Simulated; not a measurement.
# O2GeC2SH6, r2SCAN50: a self-consistent calculation at fixed positions

Program: an electronic-structure code (development build), plane waves with its own PAW datasets. The system is an isolated atom, molecule or cluster in a periodic box.

## Input

Lengths are in Å, energies in eV and positions fractional. Keys for the starting density, mixing and convergence are left out.

```yaml
crystal:
  lattice:
    - [12.504851, 0.0, 0.0]
    - [0.0, 13.894306, 0.0]
    - [0.0, 0.0, 13.322009]
  atoms:
    - { symbol: O, position: [0.516829162, 0.34178458, 0.534584295] }
    - { symbol: Ge, position: [0.473151579, 0.417656744, 0.426060293] }
    - { symbol: O, position: [0.438863412, 0.544797905, 0.475004603] }
    - { symbol: C, position: [0.451906503, 0.536811794, 0.577059045] }
    - { symbol: C, position: [0.56677915, 0.555479237, 0.613720493] }
    - { symbol: S, position: [0.618271577, 0.65821542, 0.589248416] }
    - { symbol: H, position: [0.579640887, 0.374623776, 0.566406242] }
    - { symbol: H, position: [0.575666029, 0.428060111, 0.356467234] }
    - { symbol: H, position: [0.379761409, 0.37922318, 0.377998916] }
    - { symbol: H, position: [0.40186317, 0.603207984, 0.59883662] }
    - { symbol: H, position: [0.421664528, 0.478155539, 0.620662067] }
    - { symbol: H, position: [0.620238591, 0.502469966, 0.643532766] }
kpoints:
  mp_grid: { grid: [1, 1, 1], shift: [0, 0, 0] }
magnetization:
  spin_polarized: false
scf:
  occupations: { method: fermi_dirac, width: 0.09 }
hamiltonian:
  pseudopotentials: { kind: paw }
  xc: r2scan50
basis:
  ecutwfc: 500
```

## Result

- Free energy: -6937.0420 eV per cell, -578.0868 eV per atom (its zero depends on the PAW datasets)
- Valence electrons: 46
- k-points at the start of the run: 1
- Spin: not polarised

Electrons near each atom are the smooth valence density's integral over a sphere (radii in Å: O 0.95, Ge 1.40, C 1.06, S 1.32, H 0.66). The spheres may overlap, only waves up to 11 Å⁻¹ are summed, and the values aren't ionic charges.

| Atom | Electrons |
|---|---|
| O 1 | 5.83 |
| Ge 2 | 13.61 |
| O 3 | 5.89 |
| C 4 | 4.88 |
| C 5 | 4.40 |
| S 6 | 5.65 |
| H 7 | 0.97 |
| H 8 | 0.67 |
| H 9 | 0.75 |
| H 10 | 0.82 |
| H 11 | 0.92 |
| H 12 | 0.90 |

Long-wave Fourier components of the smooth valence density, as its integral over the cell times exp(-iG·r), in electrons:

| h k l | d, Å | Re | Im |
|---|---|---|---|
| 0 1 0 | 13.894 | -36.2 | -4.15 |
| 0 0 1 | 13.322 | -39.4 | 2.64 |
| 1 0 0 | 12.505 | -41.0 | 0.32 |
| 0 1 1 | 9.616 | 24.9 | 3.07 |
| 0 1 -1 | 9.616 | 37.0 | 5.42 |
| 1 1 0 | 9.295 | 29.4 | 6.77 |
| 1 -1 0 | 9.295 | 35.6 | -4.09 |
| 1 0 1 | 9.117 | 31.3 | -0.97 |
| 1 0 -1 | 9.117 | 39.4 | 1.79 |
| 1 1 1 | 7.623 | -18.0 | -7.69 |
| 1 1 -1 | 7.623 | -33.3 | -6.39 |
| 1 -1 1 | 7.623 | -32.4 | 4.87 |
| 1 -1 -1 | 7.623 | -28.1 | 2.16 |
| 0 2 0 | 6.947 | 15.2 | 6.06 |

This state isn't known to be the ground state.
